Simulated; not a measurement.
# Cl8Ag2Au2, a composed functional: a self-consistent calculation at fixed positions

Program: an electronic-structure code (development build), plane waves with its own PAW datasets. The cell is strained, with displaced atoms. It was generated, and needn't be a real material.

## Input

Lengths are in Å, energies in eV and positions fractional. Keys for the starting density, mixing and convergence are left out.

```yaml
crystal:
  lattice:
    - [-0.010372, 4.173768, 0.054804]
    - [3.024102, -2.021078, 5.474031]
    - [9.998834, 1.987636, -5.494575]
  atoms:
    - { symbol: Cl, position: [0.261769, 0.133371, 0.134553] }
    - { symbol: Cl, position: [0.832985, 0.36023, 0.348613] }
    - { symbol: Cl, position: [0.712069, 0.870028, 0.849447] }
    - { symbol: Cl, position: [0.192919, 0.652655, 0.656957] }
    - { symbol: Cl, position: [0.210817, 0.323267, 0.925411] }
    - { symbol: Cl, position: [0.313467, 0.172434, 0.594598] }
    - { symbol: Cl, position: [0.773155, 0.673461, 0.077811] }
    - { symbol: Cl, position: [0.699105, 0.831889, 0.409384] }
    - { symbol: Ag, position: [0.75438, 0.265784, 0.754752] }
    - { symbol: Ag, position: [0.246308, 0.736904, 0.242055] }
    - { symbol: Au, position: [0.993578, 0.993723, 0.994206] }
    - { symbol: Au, position: [0.47033, 0.492389, 0.513761] }
kpoints:
  mp_grid: { grid: [5, 3, 2], shift: [0.0, 0.0, 0.5] }
magnetization:
  spin_polarized: false
scf:
  occupations: { method: fermi_dirac }
  lower_state_search: "off"
hamiltonian:
  pseudopotentials: { kind: paw }
  xc: { exchange: r2scan, correlation: pbesol }
basis:
  ecutwfc: 500
```

## Result

- Free energy: -50277.4910 eV per cell, -4189.7909 eV per atom (its zero depends on the PAW datasets)
- Energy extrapolated to zero smearing: -50277.4873 eV per cell
- Valence electrons: 132
- k-points at the start of the run: 15
- Spin: not polarised

Electrons near each atom are the smooth valence density's integral over a sphere (radii in Å: Cl 1.28, Ag 1.40, Au 1.40). The spheres may overlap, only waves up to 11 Å⁻¹ are summed, and the values aren't ionic charges.

| Atom | Electrons |
|---|---|
| Cl 1 | 6.40 |
| Cl 2 | 6.14 |
| Cl 3 | 6.35 |
| Cl 4 | 6.25 |
| Cl 5 | 6.32 |
| Cl 6 | 6.30 |
| Cl 7 | 6.31 |
| Cl 8 | 6.17 |
| Ag 9 | 17.81 |
| Ag 10 | 17.79 |
| Au 11 | 18.37 |
| Au 12 | 17.88 |

Long-wave Fourier components of the smooth valence density, as its integral over the cell times exp(-iG·r), in electrons:

| h k l | d, Å | Re | Im |
|---|---|---|---|
| 0 0 1 | 11.426 | 2.97 | 2.79 |
| 0 1 0 | 6.274 | -1.91 | -0.04 |
| 0 0 2 | 5.713 | 3.51 | -2.57 |
| 0 1 -1 | 5.505 | 2.27 | 1.67 |
| 0 1 1 | 5.495 | 60.6 | 0.75 |
| 0 1 -2 | 4.229 | 1.18 | -4.44 |
| 0 1 2 | 4.220 | 4.68 | 2.23 |
| 1 0 0 | 3.937 | 2.08 | -2.17 |
| 1 0 1 | 3.914 | 8.22 | 0.50 |
| 1 -1 0 | 3.888 | 8.19 | 2.81 |
| 1 -1 1 | 3.868 | 4.77 | -0.50 |
| 0 0 3 | 3.808 | 0.42 | 3.08 |
| 1 0 -1 | 3.555 | 47.0 | 3.87 |
| 1 -1 -1 | 3.518 | 12.1 | -2.70 |

This state isn't known to be the ground state.
